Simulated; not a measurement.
# Na4Hg3Ag, PBE with spin-orbit coupling: a self-consistent calculation at fixed positions

Program: an electronic-structure code (development build), plane waves with its own PAW datasets. The cell is a crystal's, with a point defect. It was generated, and needn't be a real material.

## Input

Lengths are in Å, energies in eV and positions fractional. Keys for the starting density, mixing and convergence are left out.

```yaml
crystal:
  lattice:
    - [3.542783, 5.336126, 0.04229]
    - [3.494874, -5.304201, 0.010724]
    - [-0.038415, -0.015242, -5.181865]
  atoms:
    - { symbol: Na, position: [0.371997, 0.616912, 0.756437] }
    - { symbol: Na, position: [0.62684, 0.378414, 0.253631] }
    - { symbol: Hg, position: [0.275441, 0.104388, 0.759349] }
    - { symbol: Hg, position: [0.709939, 0.87928, 0.249728] }
    - { symbol: Ag, position: [0.12482, 0.298241, 0.263858] }
    - { symbol: Hg, position: [0.856911, 0.696829, 0.75681] }
    - { symbol: Na, position: [0.819702, 0.18022, 0.749741] }
    - { symbol: Na, position: [0.179288, 0.819934, 0.248959] }
kpoints:
  mp_grid: { grid: [3, 3, 4], shift: [0.0, 0.5, 0.5] }
magnetization:
  noncollinear: true
  spin_orbit: true
scf:
  occupations: { method: fermi_dirac }
hamiltonian:
  pseudopotentials: { kind: paw_fr }
  xc: pbe
basis:
  ecutwfc: 420
```

## Result

- Free energy: -55102.4218 eV per cell, -6887.8027 eV per atom (its zero depends on the PAW datasets)
- Energy extrapolated to zero smearing: -55102.3655 eV per cell
- Valence electrons: 115
- k-points at the start of the run: 18
- Spin: spinor wavefunctions, with every site's spin moment under 0.01 μB

Electrons near each atom are the smooth valence density's integral over a sphere (radii in Å: Na 1.40, Hg 1.40, Ag 1.40). The spheres may overlap, only waves up to 11 Å⁻¹ are summed, and the values aren't ionic charges.

| Atom | Electrons |
|---|---|
| Na 1 | 8.30 |
| Na 2 | 8.28 |
| Hg 3 | 18.58 |
| Hg 4 | 18.58 |
| Ag 5 | 17.97 |
| Hg 6 | 18.59 |
| Na 7 | 8.31 |
| Na 8 | 8.31 |

Long-wave Fourier components of the smooth valence density, as its integral over the cell times exp(-iG·r), in electrons:

| h k l | d, Å | Re | Im |
|---|---|---|---|
| 1 0 0 | 5.894 | 11.4 | 1.39 |
| 0 1 0 | 5.845 | 10.8 | 1.56 |
| 1 -1 0 | 5.320 | 23.4 | 0.16 |
| 0 0 1 | 5.181 | 0.49 | 0.48 |
| 1 0 -1 | 3.922 | -5.15 | -0.03 |
| 0 1 -1 | 3.895 | 6.28 | 1.36 |
| 1 0 1 | 3.861 | 3.62 | 0.38 |
| 0 1 1 | 3.860 | -4.65 | 1.99 |
| 1 -1 -1 | 3.723 | -25.0 | -3.07 |
| 1 -1 1 | 3.701 | 25.2 | -0.87 |
| 1 1 0 | 3.518 | -19.6 | -3.74 |
| 2 -1 0 | 3.179 | -3.14 | 1.38 |
| 1 -2 0 | 3.156 | -5.43 | -2.31 |
| 2 0 0 | 2.947 | -33.9 | -2.62 |

This state isn't known to be the ground state.
